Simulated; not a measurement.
# NS2Cl6Sb, PBE with spin-orbit coupling: a self-consistent calculation at fixed positions

Program: an electronic-structure code (development build), plane waves with its own PAW datasets. The cell is strained, with displaced atoms. It was generated, and needn't be a real material.

## Input

Lengths are in Å, energies in eV and positions fractional. Keys for the starting density, mixing and convergence are left out.

```yaml
crystal:
  lattice:
    - [0.088088, -0.023048, 7.099455]
    - [4.715672, -4.012537, 3.620658]
    - [4.653673, 4.042953, -3.504799]
  atoms:
    - { symbol: "N", position: [0.963072, 0.525222, 0.493696] }
    - { symbol: S, position: [0.18376, 0.300222, 0.651898] }
    - { symbol: S, position: [0.798769, 0.668286, 0.30873] }
    - { symbol: Cl, position: [0.29983, 0.680681, 0.27221] }
    - { symbol: Cl, position: [0.727724, 0.264613, 0.725997] }
    - { symbol: Sb, position: [0.998705, 0.979508, 0.995881] }
    - { symbol: Cl, position: [0.241146, 0.187163, 0.207838] }
    - { symbol: Cl, position: [0.219304, 0.831834, 0.811628] }
    - { symbol: Cl, position: [0.754896, 0.183696, 0.16562] }
    - { symbol: Cl, position: [0.78085, 0.827578, 0.82607] }
kpoints:
  mp_grid: { grid: [4, 3, 3], shift: [0.5, 0.5, 0.0] }
magnetization:
  noncollinear: true
  spin_orbit: true
scf:
  occupations: { method: methfessel_paxton, width: 0.0939 }
hamiltonian:
  pseudopotentials: { kind: paw_fr }
  xc: pbe
basis:
  ecutwfc: 420
```

## Result

- Free energy: -15152.6500 eV per cell, -1515.2650 eV per atom (its zero depends on the PAW datasets)
- Energy extrapolated to zero smearing: -15152.6500 eV per cell
- Valence electrons: 74
- k-points at the start of the run: 18
- Spin: spinor wavefunctions, with every site's spin moment under 0.01 μB

Electrons near each atom are the smooth valence density's integral over a sphere (radii in Å: N 1.02, S 1.32, Cl 1.28, Sb 1.40). The spheres may overlap, only waves up to 11 Å⁻¹ are summed, and the values aren't ionic charges.

| Atom | Electrons |
|---|---|
| N 1 | 5.62 |
| S 2 | 5.60 |
| S 3 | 6.44 |
| Cl 4 | 6.24 |
| Cl 5 | 6.32 |
| Sb 6 | 13.62 |
| Cl 7 | 6.14 |
| Cl 8 | 6.28 |
| Cl 9 | 6.23 |
| Cl 10 | 6.39 |

Long-wave Fourier components of the smooth valence density, as its integral over the cell times exp(-iG·r), in electrons:

| h k l | d, Å | Re | Im |
|---|---|---|---|
| 0 0 1 | 6.117 | 11.6 | -0.49 |
| 0 1 0 | 6.078 | 11.7 | 0.68 |
| 1 1 0 | 5.726 | 11.5 | 2.44 |
| 1 0 -1 | 5.591 | 11.9 | -1.21 |
| 1 1 -1 | 5.336 | 22.2 | 1.36 |
| 1 0 0 | 5.301 | 19.5 | 1.34 |
| 0 1 1 | 4.684 | 19.9 | 5.74 |
| 0 1 -1 | 4.016 | 20.0 | -1.48 |
| 1 1 1 | 3.550 | 14.4 | 4.97 |
| 2 1 -1 | 3.549 | 11.4 | 2.92 |
| 1 2 0 | 3.545 | 12.5 | 3.54 |
| 1 0 -2 | 3.495 | 13.9 | 0.63 |
| 1 -1 -1 | 3.471 | 10.0 | 0.19 |
| 1 2 -1 | 3.290 | 2.77 | 0.95 |

This state isn't known to be the ground state.
